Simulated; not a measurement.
# Ag2Nd, PBE: a self-consistent calculation at fixed positions

Program: an electronic-structure code (development build), plane waves with its own PAW datasets. The cell is a crystal's, with a point defect. It was generated, and needn't be a real material.

## Input

Lengths are in Å, energies in eV and positions fractional. Keys for the starting density, mixing and convergence are left out.

```yaml
crystal:
  lattice:
    - [4.83919, -0.040923, 0.062914]
    - [-2.455035, 4.330259, -0.05467]
    - [0.092748, -0.039514, 7.201208]
  atoms:
    - { symbol: Ag, position: [0.981026, 0.023954, 0.965576] }
    - { symbol: Nd, position: [0.403092, 0.722602, 0.546839] }
    - { symbol: Ag, position: [0.639927, 0.333418, 0.511498] }
kpoints:
  mp_grid: { grid: [4, 4, 3], shift: [0.0, 0.5, 0.5] }
magnetization:
  spin_polarized: false
scf:
  occupations: { method: fermi_dirac }
  lower_state_search: "off"
hamiltonian:
  pseudopotentials: { kind: paw }
  xc: pbe
basis:
  ecutwfc: 420
```

## Result

- Free energy: -22507.0959 eV per cell, -7502.3653 eV per atom (its zero depends on the PAW datasets)
- Energy extrapolated to zero smearing: -22506.7122 eV per cell
- Valence electrons: 52
- k-points at the start of the run: 24
- Spin: not polarised

Electrons near each atom are the smooth valence density's integral over a sphere (radii in Å: Ag 1.40, Nd 1.40). The spheres may overlap, only waves up to 11 Å⁻¹ are summed, and the values aren't ionic charges.

| Atom | Electrons |
|---|---|
| Ag 1 | 17.82 |
| Nd 2 | 11.53 |
| Ag 3 | 18.15 |

Long-wave Fourier components of the smooth valence density, as its integral over the cell times exp(-iG·r), in electrons:

| h k l | d, Å | Re | Im |
|---|---|---|---|
| 0 0 1 | 7.199 | -11.6 | 8.53 |
| 0 1 0 | 4.309 | 5.98 | -6.79 |
| 1 -1 0 | 4.248 | 5.67 | -2.21 |
| 1 0 0 | 4.189 | -1.88 | 8.51 |
| 0 1 -1 | 3.715 | 23.4 | 0.47 |
| 1 -1 1 | 3.704 | 19.8 | 11.8 |
| 0 1 1 | 3.680 | 21.3 | 4.83 |
| 1 0 1 | 3.648 | 29.4 | -4.36 |
| 1 -1 -1 | 3.615 | 23.5 | 8.41 |
| 0 0 2 | 3.599 | 33.7 | -0.59 |
| 1 0 -1 | 3.594 | 28.8 | -5.33 |
| 1 -1 2 | 2.785 | 4.28 | 3.36 |
| 0 1 -2 | 2.777 | 1.30 | -13.2 |
| 1 0 2 | 2.754 | -2.18 | 16.1 |

This state isn't known to be the ground state.
